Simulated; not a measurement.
# ZrCs2F6, r2SCAN: a self-consistent calculation at fixed positions

Program: an electronic-structure code (development build), plane waves with its own PAW datasets. The cell is a known structure type with other elements put in, at an estimated volume. It was generated, and needn't be a real material.

## Input

Lengths are in Å, energies in eV and positions fractional. Keys for the starting density, mixing and convergence are left out.

```yaml
crystal:
  lattice:
    - [3.177534, 5.503648, 0.0]
    - [-3.177534, 5.503648, 0.0]
    - [0.0, 0.0, 4.972667]
  atoms:
    - { symbol: Zr, position: [0.0, 0.0, 0.0] }
    - { symbol: Cs, position: [0.3333, 0.3334, 0.692] }
    - { symbol: Cs, position: [0.6667, 0.6666, 0.308] }
    - { symbol: F, position: [0.16, 0.68, 0.198] }
    - { symbol: F, position: [0.16, 0.16, 0.198] }
    - { symbol: F, position: [0.68, 0.16, 0.198] }
    - { symbol: F, position: [0.84, 0.32, 0.802] }
    - { symbol: F, position: [0.32, 0.84, 0.802] }
    - { symbol: F, position: [0.84, 0.84, 0.802] }
kpoints:
  mp_grid: { grid: [3, 3, 4], shift: [0.0, 0.0, 0.0] }
magnetization:
  spin_polarized: false
scf:
  occupations: { method: fermi_dirac }
  lower_state_search: "off"
hamiltonian:
  pseudopotentials: { kind: paw }
  xc: r2scan
basis:
  ecutwfc: 500
```

## Result

- Free energy: -20441.0099 eV per cell, -2271.2233 eV per atom (its zero depends on the PAW datasets)
- Energy extrapolated to zero smearing: -20441.0099 eV per cell
- Valence electrons: 72
- k-points at the start of the run: 14
- Spin: not polarised

Electrons near each atom are the smooth valence density's integral over a sphere (radii in Å: Zr 1.40, Cs 1.40, F 0.96). The spheres may overlap, only waves up to 11 Å⁻¹ are summed, and the values aren't ionic charges.

| Atom | Electrons |
|---|---|
| Zr 1 | 10.46 |
| Cs 2 | 6.70 |
| Cs 3 | 6.70 |
| F 4 | 6.75 |
| F 5 | 6.75 |
| F 6 | 6.75 |
| F 7 | 6.75 |
| F 8 | 6.75 |
| F 9 | 6.75 |

Long-wave Fourier components of the smooth valence density, as its integral over the cell times exp(-iG·r), in electrons:

| h k l | d, Å | Re | Im |
|---|---|---|---|
| 0 1 0 | 5.504 | 11.3 | 0.00 |
| 1 0 0 | 5.504 | 11.3 | 0.00 |
| 1 1 0 | 5.504 | 11.3 | 0.00 |
| 0 0 1 | 4.973 | 17.1 | 0.00 |
| 0 1 1 | 3.690 | 8.89 | 0.00 |
| 0 1 -1 | 3.690 | 13.2 | 0.00 |
| 1 0 1 | 3.690 | 8.89 | 0.00 |
| 1 0 -1 | 3.690 | 13.2 | 0.00 |
| 1 1 1 | 3.690 | 13.2 | 0.00 |
| 1 1 -1 | 3.690 | 8.89 | 0.00 |
| 1 2 0 | 3.178 | 1.55 | 0.00 |
| 1 -1 0 | 3.178 | 1.55 | 0.00 |
| 2 1 0 | 3.178 | 1.55 | 0.00 |
| 0 2 0 | 2.752 | -12.9 | 0.00 |

This state isn't known to be the ground state.
